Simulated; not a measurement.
# SbSrCu, r2SCAN: a self-consistent calculation at fixed positions

Program: an electronic-structure code (development build), plane waves with its own PAW datasets. The cell is a crystal's, with a point defect. It was generated, and needn't be a real material.

## Input

Lengths are in Å, energies in eV and positions fractional. Keys for the starting density, mixing and convergence are left out.

```yaml
crystal:
  lattice:
    - [-0.031596, 3.2951, 3.336799]
    - [3.28041, -0.011964, 3.317167]
    - [3.298897, 3.293954, -0.030451]
  atoms:
    - { symbol: Sb, position: [0.016399, 0.012209, 0.967991] }
    - { symbol: Sr, position: [0.533384, 0.426222, 0.509106] }
    - { symbol: Cu, position: [0.183555, 0.232659, 0.256912] }
kpoints:
  mp_grid: { grid: [5, 5, 5], shift: [0.5, 0.5, 0.5] }
magnetization:
  spin_polarized: false
scf:
  occupations: { method: gaussian, width: 0.0181 }
  lower_state_search: "off"
hamiltonian:
  pseudopotentials: { kind: paw }
  xc: r2scan
basis:
  ecutwfc: 500
```

## Result

- Free energy: -16686.8552 eV per cell, -5562.2851 eV per atom (its zero depends on the PAW datasets)
- Energy extrapolated to zero smearing: -16686.8552 eV per cell
- Valence electrons: 44
- k-points at the start of the run: 63
- Spin: not polarised

Electrons near each atom are the smooth valence density's integral over a sphere (radii in Å: Sb 1.40, Sr 1.40, Cu 1.40). The spheres may overlap, only waves up to 11 Å⁻¹ are summed, and the values aren't ionic charges.

| Atom | Electrons |
|---|---|
| Sb 1 | 13.27 |
| Sr 2 | 8.21 |
| Cu 3 | 18.59 |

Long-wave Fourier components of the smooth valence density, as the integral over the cell of the density times exp(-iG·r), in electrons:

| h k l | d, Å | Re | Im |
|---|---|---|---|
| 1 0 0 | 3.849 | 11.3 | -14.5 |
| 0 0 1 | 3.847 | 3.86 | -13.6 |
| 0 1 0 | 3.819 | 7.04 | -19.4 |
| 1 1 1 | 3.800 | -2.59 | 13.3 |
| 1 1 0 | 3.342 | 1.42 | -8.13 |
| 0 1 1 | 3.305 | -0.88 | 2.23 |
| 1 0 1 | 3.300 | 0.40 | -5.97 |
| 1 0 -1 | 2.368 | 21.4 | 3.16 |
| 0 1 -1 | 2.352 | 22.2 | 1.66 |
| 2 1 1 | 2.344 | 18.0 | 9.44 |
| 1 -1 0 | 2.340 | 21.6 | 1.71 |
| 1 2 1 | 2.333 | 20.0 | 8.72 |
| 1 1 2 | 2.331 | 21.4 | 7.40 |
| 1 1 -1 | 2.020 | 9.38 | -12.5 |

This state isn't known to be the ground state.
